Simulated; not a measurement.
# ReScFe2O6, LDA: a self-consistent calculation at fixed positions

Program: an electronic-structure code (development build), plane waves with its own PAW datasets. The cell is a crystal's, with a point defect. It was generated, and needn't be a real material.

## Input

Lengths are in Å, energies in eV and positions fractional. Keys for the starting density, mixing and convergence are left out.

```yaml
crystal:
  lattice:
    - [2.556377, 4.473102, 0.088824]
    - [-2.635212, 4.518617, -0.075662]
    - [0.173312, -2.990443, 4.769349]
  atoms:
    - { symbol: Re, position: [0.190245, 0.216296, 0.628472] }
    - { symbol: Sc, position: [0.693007, 0.718245, 0.138775] }
    - { symbol: Fe, position: [0.001803, 0.001639, 0.990469] }
    - { symbol: Fe, position: [0.502329, 0.531989, 0.496473] }
    - { symbol: O, position: [0.137904, 0.396778, 0.325875] }
    - { symbol: O, position: [0.793556, 0.11488, 0.317064] }
    - { symbol: O, position: [0.394024, 0.822079, 0.328496] }
    - { symbol: O, position: [0.305255, 0.881104, 0.813699] }
    - { symbol: O, position: [0.89886, 0.611696, 0.802246] }
    - { symbol: O, position: [0.606697, 0.299059, 0.797881] }
kpoints:
  mp_grid: { grid: [4, 4, 4], shift: [0.5, 0.0, 0.0] }
magnetization:
  spin_polarized: true
  magnetic_field: -14.19
scf:
  occupations: { method: fermi_dirac }
hamiltonian:
  pseudopotentials: { kind: paw }
  xc: lda
basis:
  ecutwfc: 420
```

## Result

- Free energy: -24869.1234 eV per cell, -2486.9123 eV per atom (its zero depends on the PAW datasets)
- Energy extrapolated to zero smearing: -24869.0154 eV per cell
- Valence electrons: 94
- k-points at the start of the run: 32
- Spin: collinear
- Total spin moment of the cell: about -1.8 μB

Electrons near each atom are the smooth valence density's integral over a sphere (radii in Å: Re 1.40, Sc 1.40, Fe 1.40, O 0.95). The spheres may overlap, only waves up to 11 Å⁻¹ are summed, and the values aren't ionic charges. The spin moments are the program's own, from other spheres that don't overlap.

| Atom | Electrons | Spin moment, μB |
|---|---|---|
| Re 1 | 13.77 | -0.70 |
| Sc 2 | 10.05 | -0.04 |
| Fe 3 | 15.76 | 2.98 |
| Fe 4 | 16.02 | -3.14 |
| O 5 | 5.62 | -0.04 |
| O 6 | 5.68 | -0.07 |
| O 7 | 5.76 | -0.07 |
| O 8 | 5.68 | 0.00 |
| O 9 | 5.73 | -0.04 |
| O 10 | 5.61 | 0.00 |

Long-wave Fourier components of the smooth valence density, as its integral over the cell times exp(-iG·r), in electrons:

| h k l | d, Å | Re | Im |
|---|---|---|---|
| 0 0 1 | 4.767 | -4.24 | 3.02 |
| 1 0 0 | 4.324 | 0.14 | -3.23 |
| 1 1 -1 | 4.284 | 1.10 | 3.83 |
| 0 1 0 | 4.250 | 1.25 | -0.17 |
| 0 1 -1 | 3.918 | 12.3 | 10.3 |
| 1 1 0 | 3.812 | 11.9 | -15.0 |
| 1 0 -1 | 3.691 | 11.4 | 8.17 |
| 1 0 1 | 2.868 | 24.8 | 12.2 |
| 1 1 -2 | 2.793 | 26.1 | -14.6 |
| 0 1 1 | 2.736 | 25.3 | 7.56 |
| 1 2 -1 | 2.615 | 21.8 | -4.41 |
| 1 -1 0 | 2.592 | 21.3 | 3.83 |
| 2 1 -1 | 2.575 | 20.5 | -0.91 |
| 0 1 -2 | 2.477 | 2.23 | 0.56 |

This state isn't known to be the ground state.
